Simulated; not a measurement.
# CdCrF6, r2SCAN +U: a self-consistent calculation at fixed positions

Program: an electronic-structure code (development build), plane waves with its own PAW datasets. The cell is strained, with displaced atoms. It was generated, and needn't be a real material.

## Input

Lengths are in Å, energies in eV and positions fractional. Keys for the starting density, mixing and convergence are left out.

```yaml
crystal:
  lattice:
    - [2.666746, 4.554716, -0.047106]
    - [-2.533265, 4.477651, -0.009416]
    - [-0.078896, -3.040576, 4.713494]
  atoms:
    - { symbol: Cd, position: [0.497595, 0.493784, 0.488584] }
    - { symbol: Cr, position: [0.006069, 0.993702, 0.004098] }
    - { symbol: F, position: [0.203671, 0.624568, 0.756086] }
    - { symbol: F, position: [0.918816, 0.221565, 0.773667] }
    - { symbol: F, position: [0.640483, 0.925598, 0.775319] }
    - { symbol: F, position: [0.787363, 0.362365, 0.2231] }
    - { symbol: F, position: [0.077531, 0.777807, 0.224012] }
    - { symbol: F, position: [0.36816, 0.084308, 0.227492] }
kpoints:
  mp_grid: { grid: [4, 4, 4], shift: [0.5, 0.0, 0.0] }
magnetization:
  spin_polarized: true
scf:
  occupations: { method: cold, width: 0.0142 }
hamiltonian:
  pseudopotentials: { kind: paw }
  xc: r2scan
  hubbard:
    projectors: all-electron-ortho-atomic
    sites: [{ species: Cr, l: d, u_eff: 5.26 }]
basis:
  ecutwfc: 500
```

## Result

- Free energy: -16509.2353 eV per cell, -2063.6544 eV per atom (its zero depends on the PAW datasets)
- Energy extrapolated to zero smearing: -16509.2353 eV per cell
- Valence electrons: 76
- k-points at the start of the run: 32
- Spin: collinear
- Total spin moment of the cell: about 2.0 μB

Electrons near each atom are the smooth valence density's integral over a sphere (radii in Å: Cd 1.40, Cr 1.40, F 0.96). The spheres may overlap, only waves up to 11 Å⁻¹ are summed, and the values aren't ionic charges. The spin moments are the program's own, from other spheres that don't overlap.

| Atom | Electrons | Spin moment, μB |
|---|---|---|
| Cd 1 | 18.51 | 0.00 |
| Cr 2 | 14.63 | 1.74 |
| F 3 | 6.72 | -0.03 |
| F 4 | 6.74 | -0.02 |
| F 5 | 6.74 | -0.02 |
| F 6 | 6.74 | -0.03 |
| F 7 | 6.76 | -0.02 |
| F 8 | 6.75 | -0.02 |

Eigenvalues of the Hubbard occupation matrices (spin up; spin down):

- Cr 2 3d: 0.26 0.34 0.35 0.97 0.97; 0.10 0.11 0.14 0.27 0.27

Long-wave Fourier components of the smooth valence density, as its integral over the cell times exp(-iG·r), in electrons:

| h k l | d, Å | Re | Im |
|---|---|---|---|
| 0 0 1 | 4.694 | -0.03 | -1.34 |
| 1 0 0 | 4.317 | 0.85 | -0.20 |
| 1 1 -1 | 4.314 | 0.17 | 0.41 |
| 0 1 0 | 4.249 | -0.51 | -0.91 |
| 1 0 -1 | 3.863 | 29.4 | -0.70 |
| 1 1 0 | 3.779 | 27.9 | 2.05 |
| 0 1 -1 | 3.750 | 29.0 | -0.13 |
| 1 1 -2 | 2.793 | 19.4 | -0.87 |
| 0 1 1 | 2.769 | 19.8 | 0.86 |
| 1 0 1 | 2.762 | 19.1 | 1.79 |
| 2 1 -1 | 2.639 | 7.33 | 0.47 |
| 1 -1 0 | 2.599 | 6.06 | -0.84 |
| 1 2 -1 | 2.572 | 5.99 | 0.83 |
| 1 0 -2 | 2.417 | -6.38 | 1.98 |

This state isn't known to be the ground state.
